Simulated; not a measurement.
# Br6Rb2Zr, PBE: a self-consistent calculation at fixed positions

Program: an electronic-structure code (development build), plane waves with its own PAW datasets. The cell is a known structure type with other elements put in, then strained and with its atoms displaced. It was generated, and needn't be a real material.

## Input

Lengths are in Å, energies in eV and positions fractional. Keys for the starting density, mixing and convergence are left out.

```yaml
crystal:
  lattice:
    - [7.563108, -0.021653, 0.000867]
    - [-3.800306, 6.358979, 0.116712]
    - [0.000679, 0.105843, 5.829916]
  atoms:
    - { symbol: Br, position: [0.161472, 0.821155, 0.171052] }
    - { symbol: Br, position: [0.166664, 0.331138, 0.217531] }
    - { symbol: Br, position: [0.660808, 0.830479, 0.196748] }
    - { symbol: Br, position: [0.839663, 0.174036, 0.793635] }
    - { symbol: Br, position: [0.356149, 0.178746, 0.786683] }
    - { symbol: Br, position: [0.839565, 0.682878, 0.783077] }
    - { symbol: Rb, position: [0.328457, 0.673592, 0.694701] }
    - { symbol: Rb, position: [0.666666, 0.337669, 0.305988] }
    - { symbol: Zr, position: [0.984676, 0.995959, 0.00136] }
kpoints:
  mp_grid: { grid: [3, 3, 3], shift: [0.0, 0.0, 0.0] }
magnetization:
  spin_polarized: false
scf:
  occupations: { method: fermi_dirac }
  lower_state_search: "off"
hamiltonian:
  pseudopotentials: { kind: paw }
  xc: pbe
basis:
  ecutwfc: 420
```

## Result

- Free energy: -27429.9361 eV per cell, -3047.7707 eV per atom (its zero depends on the PAW datasets)
- Energy extrapolated to zero smearing: -27429.9361 eV per cell
- Valence electrons: 72
- k-points at the start of the run: 14
- Spin: not polarised

Electrons near each atom are the smooth valence density's integral over a sphere (radii in Å: Br 1.40, Rb 1.40, Zr 1.40). The spheres may overlap, only waves up to 11 Å⁻¹ are summed, and the values aren't ionic charges.

| Atom | Electrons |
|---|---|
| Br 1 | 6.22 |
| Br 2 | 6.19 |
| Br 3 | 6.26 |
| Br 4 | 6.24 |
| Br 5 | 6.15 |
| Br 6 | 6.25 |
| Rb 7 | 7.44 |
| Rb 8 | 7.44 |
| Zr 9 | 10.40 |

Long-wave Fourier components of the smooth valence density, as its integral over the cell times exp(-iG·r), in electrons:

| h k l | d, Å | Re | Im |
|---|---|---|---|
| 1 -1 0 | 6.513 | 7.92 | 0.37 |
| 1 0 0 | 6.480 | 8.31 | 0.96 |
| 0 1 0 | 6.345 | 8.02 | 0.57 |
| 0 0 1 | 5.827 | 14.3 | 0.60 |
| 1 -1 -1 | 4.383 | 11.8 | 0.85 |
| 1 0 1 | 4.374 | 13.4 | 0.37 |
| 0 1 1 | 4.372 | 9.77 | 2.27 |
| 1 -1 1 | 4.303 | 9.28 | -0.20 |
| 1 0 -1 | 4.292 | 9.30 | 0.54 |
| 0 1 -1 | 4.216 | 13.9 | 0.67 |
| 2 -1 0 | 3.781 | 9.66 | 2.84 |
| 1 -2 0 | 3.701 | 9.66 | 0.99 |
| 1 1 0 | 3.683 | 9.63 | 1.96 |
| 2 -2 0 | 3.257 | -7.64 | 0.66 |

This state isn't known to be the ground state.
